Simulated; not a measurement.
# CuC6TeBa2, r2SCAN0: a self-consistent calculation at fixed positions

Program: an electronic-structure code (development build), plane waves with its own PAW datasets. The cell is a known structure type with other elements put in, at an estimated volume. It was generated, and needn't be a real material.

## Input

Lengths are in Å, energies in eV and positions fractional. Keys for the starting density, mixing and convergence are left out.

```yaml
crystal:
  lattice:
    - [0.0, 5.663922, 0.0]
    - [5.663922, 0.0, 0.0]
    - [2.831961, 2.831961, -4.37821]
  atoms:
    - { symbol: Cu, position: [0.0, 0.0, 0.0] }
    - { symbol: C, position: [0.244, 0.263, 0.0] }
    - { symbol: C, position: [0.263, 0.756, 0.0] }
    - { symbol: C, position: [0.756, 0.737, 0.0] }
    - { symbol: C, position: [0.737, 0.244, 0.0] }
    - { symbol: Te, position: [0.5, 0.5, 0.0] }
    - { symbol: C, position: [0.281, 0.281, 0.438] }
    - { symbol: C, position: [0.719, 0.719, 0.562] }
    - { symbol: Ba, position: [0.75, 0.25, 0.5] }
    - { symbol: Ba, position: [0.25, 0.75, 0.5] }
kpoints:
  mp_grid: { grid: [2, 2, 3], shift: [0, 0, 0] }
magnetization:
  spin_polarized: false
scf:
  occupations: { method: fermi_dirac }
hamiltonian:
  pseudopotentials: { kind: paw }
  xc: r2scan0
basis:
  ecutwfc: 500
```

## Result

The hybrid ran on the mesh above. Its free energy and density were then corrected to a 4×4×4 mesh, by adding the change that an r2SCAN run showed between the two meshes.

- Free energy: -27035.9359 eV per cell, -2703.5936 eV per atom (its zero depends on the PAW datasets)
- Valence electrons: 79
- k-points at the start of the run: 8
- Spin: not polarised

Electrons near each atom are the smooth valence density's integral over a sphere (radii in Å: Cu 1.40, C 1.06, Te 1.40, Ba 1.40). The spheres may overlap, only waves up to 11 Å⁻¹ are summed, and the values aren't ionic charges.

| Atom | Electrons |
|---|---|
| Cu 1 | 19.06 |
| C 2 | 3.60 |
| C 3 | 3.59 |
| C 4 | 3.60 |
| C 5 | 3.59 |
| Te 6 | 15.68 |
| C 7 | 3.63 |
| C 8 | 3.63 |
| Ba 9 | 7.48 |
| Ba 10 | 7.48 |

Long-wave Fourier components of the smooth valence density, as its integral over the cell times exp(-iG·r), in electrons:

| h k l | d, Å | Re | Im |
|---|---|---|---|
| 0 1 0 | 4.756 | 2.91 | 0.00 |
| 0 1 1 | 4.756 | 2.92 | 0.00 |
| 1 0 0 | 4.756 | 2.91 | 0.00 |
| 1 0 1 | 4.756 | 2.92 | 0.00 |
| 0 0 1 | 4.378 | 23.5 | 0.00 |
| 1 1 1 | 4.005 | 22.9 | 0.00 |
| 1 -1 0 | 4.005 | 22.9 | 0.00 |
| 1 1 0 | 2.955 | 25.9 | 0.00 |
| 1 1 2 | 2.955 | 25.9 | 0.00 |
| 1 -1 1 | 2.955 | 25.9 | 0.00 |
| 1 -1 -1 | 2.955 | 26.0 | 0.00 |
| 0 2 1 | 2.832 | 24.8 | 0.00 |
| 2 0 1 | 2.832 | 24.8 | 0.00 |
| 0 1 2 | 2.595 | 7.36 | 0.00 |

This state isn't known to be the ground state.
